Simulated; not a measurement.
# Cs2Cl4Ag2, a composed functional: a self-consistent calculation at fixed positions

Program: an electronic-structure code (development build), plane waves with its own PAW datasets. The cell matches entry 1509264 of the Crystallography Open Database, at 1.000 times its volume per atom.

## Input

Lengths are in Å, energies in eV and positions fractional. Keys for the starting density, mixing and convergence are left out.

```yaml
crystal:
  lattice:
    - [4.374306, 0.0, 0.0]
    - [2.187153, -9.601049, 0.0]
    - [0.0, 0.0, -5.685918]
  atoms:
    - { symbol: Cs, position: [0.583, 0.834, 0.75] }
    - { symbol: Cs, position: [0.417, 0.166, 0.25] }
    - { symbol: Cl, position: [0.2199, 0.5602, 0.75] }
    - { symbol: Cl, position: [0.7801, 0.4398, 0.25] }
    - { symbol: Ag, position: [0.8001, 0.3998, 0.75] }
    - { symbol: Ag, position: [0.1999, 0.6002, 0.25] }
    - { symbol: Cl, position: [0.9295, 0.141, 0.75] }
    - { symbol: Cl, position: [0.0705, 0.859, 0.25] }
kpoints:
  mp_grid: { grid: [3, 1, 2], shift: [0, 0, 0] }
magnetization:
  spin_polarized: false
scf:
  occupations: { method: fermi_dirac, width: 0.131 }
hamiltonian:
  pseudopotentials: { kind: paw }
  xc:
    exchange: pbe
    correlation: pbe
    exx: [{ coeff: 0.305, omega: 0.792 }, { coeff: 0.094 }]
basis:
  ecutwfc: 420
```

## Result

The hybrid ran on the mesh above. Its free energy and density were then corrected to a 4×2×3 mesh, by adding the change that a PBE run showed between the two meshes.

- Free energy: -30871.5089 eV per cell, -3858.9386 eV per atom (its zero depends on the PAW datasets)
- Valence electrons: 84
- k-points at the start of the run: 4
- Spin: not polarised

Electrons near each atom are the smooth valence density's integral over a sphere (radii in Å: Cs 1.40, Cl 1.28, Ag 1.40). The spheres may overlap, only waves up to 11 Å⁻¹ are summed, and the values aren't ionic charges.

| Atom | Electrons |
|---|---|
| Cs 1 | 6.69 |
| Cs 2 | 6.69 |
| Cl 3 | 6.23 |
| Cl 4 | 6.23 |
| Ag 5 | 17.93 |
| Ag 6 | 17.93 |
| Cl 7 | 6.24 |
| Cl 8 | 6.24 |

Long-wave Fourier components of the smooth valence density, as its integral over the cell times exp(-iG·r), in electrons:

| h k l | d, Å | Re | Im |
|---|---|---|---|
| 0 1 0 | 9.601 | -25.3 | 0.00 |
| 0 1 1 | 4.892 | 13.6 | 0.00 |
| 0 1 -1 | 4.892 | -13.6 | 0.00 |
| 0 2 0 | 4.801 | 10.0 | 0.00 |
| 1 0 0 | 4.265 | 12.0 | 0.00 |
| 1 1 0 | 4.265 | 12.0 | 0.00 |
| 0 2 1 | 3.668 | -19.5 | 0.00 |
| 0 2 -1 | 3.668 | 19.5 | 0.00 |
| 1 2 0 | 3.611 | -25.7 | 0.00 |
| 1 -1 0 | 3.611 | -25.7 | 0.00 |
| 1 0 1 | 3.412 | -25.3 | 0.00 |
| 1 0 -1 | 3.412 | 25.3 | 0.00 |
| 1 1 1 | 3.412 | 25.3 | 0.00 |
| 1 1 -1 | 3.412 | -25.3 | 0.00 |

This state isn't known to be the ground state.
